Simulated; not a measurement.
# In3La, r2SCAN: a self-consistent calculation at fixed positions

Program: an electronic-structure code (development build), plane waves with its own PAW datasets. The cell is a known structure type with other elements put in, at an estimated volume, with no exact symmetry. It was generated, and needn't be a real material.

## Input

Lengths are in Å, energies in eV and positions fractional. Keys for the starting density, mixing and convergence are left out.

```yaml
crystal:
  lattice:
    - [4.67526803, -0.02612166, -0.02221204]
    - [-0.02612166, 4.70664592, -0.04900196]
    - [-0.02221204, -0.04900196, 4.72134055]
  atoms:
    - { symbol: In, position: [0.972186, 0.514479, 0.436432] }
    - { symbol: In, position: [0.503305, 0.987977, 0.547316] }
    - { symbol: In, position: [0.481594, 0.455157, 0.014711] }
    - { symbol: La, position: [0.969347, 0.997581, 0.044876] }
kpoints:
  mp_grid: { grid: [4, 4, 4], shift: [0.0, 0.5, 0.0] }
magnetization:
  spin_polarized: false
scf:
  occupations: { method: cold, width: 0.0396 }
  lower_state_search: "off"
hamiltonian:
  pseudopotentials: { kind: paw }
  xc: r2scan
basis:
  ecutwfc: 500
```

## Result

- Free energy: -23101.8103 eV per cell, -5775.4526 eV per atom (its zero depends on the PAW datasets)
- Energy extrapolated to zero smearing: -23101.8102 eV per cell
- Valence electrons: 50
- k-points at the start of the run: 32
- Spin: not polarised

Electrons near each atom are the smooth valence density's integral over a sphere (radii in Å: In 1.40, La 1.40). The spheres may overlap, only waves up to 11 Å⁻¹ are summed, and the values aren't ionic charges.

| Atom | Electrons |
|---|---|
| In 1 | 11.54 |
| In 2 | 11.47 |
| In 3 | 11.51 |
| La 4 | 8.32 |

Long-wave Fourier components of the smooth valence density, as its integral over the cell times exp(-iG·r), in electrons:

| h k l | d, Å | Re | Im |
|---|---|---|---|
| 0 0 1 | 4.720 | -2.23 | -3.89 |
| 0 1 0 | 4.706 | -2.73 | -1.04 |
| 1 0 0 | 4.675 | -3.38 | 2.14 |
| 0 1 -1 | 3.368 | -3.64 | -8.59 |
| 1 0 -1 | 3.338 | -4.09 | 4.55 |
| 1 -1 0 | 3.335 | -3.47 | -1.90 |
| 1 0 1 | 3.306 | -2.76 | -7.64 |
| 0 1 1 | 3.298 | -3.84 | 1.52 |
| 1 1 0 | 3.298 | -4.32 | 2.98 |
| 1 -1 1 | 2.734 | 21.7 | -0.49 |
| 1 1 -1 | 2.731 | 22.0 | 5.00 |
| 1 -1 -1 | 2.714 | 23.3 | 1.36 |
| 1 1 1 | 2.677 | 22.1 | 3.32 |
| 0 0 2 | 2.360 | 16.8 | -1.42 |

This state isn't known to be the ground state.
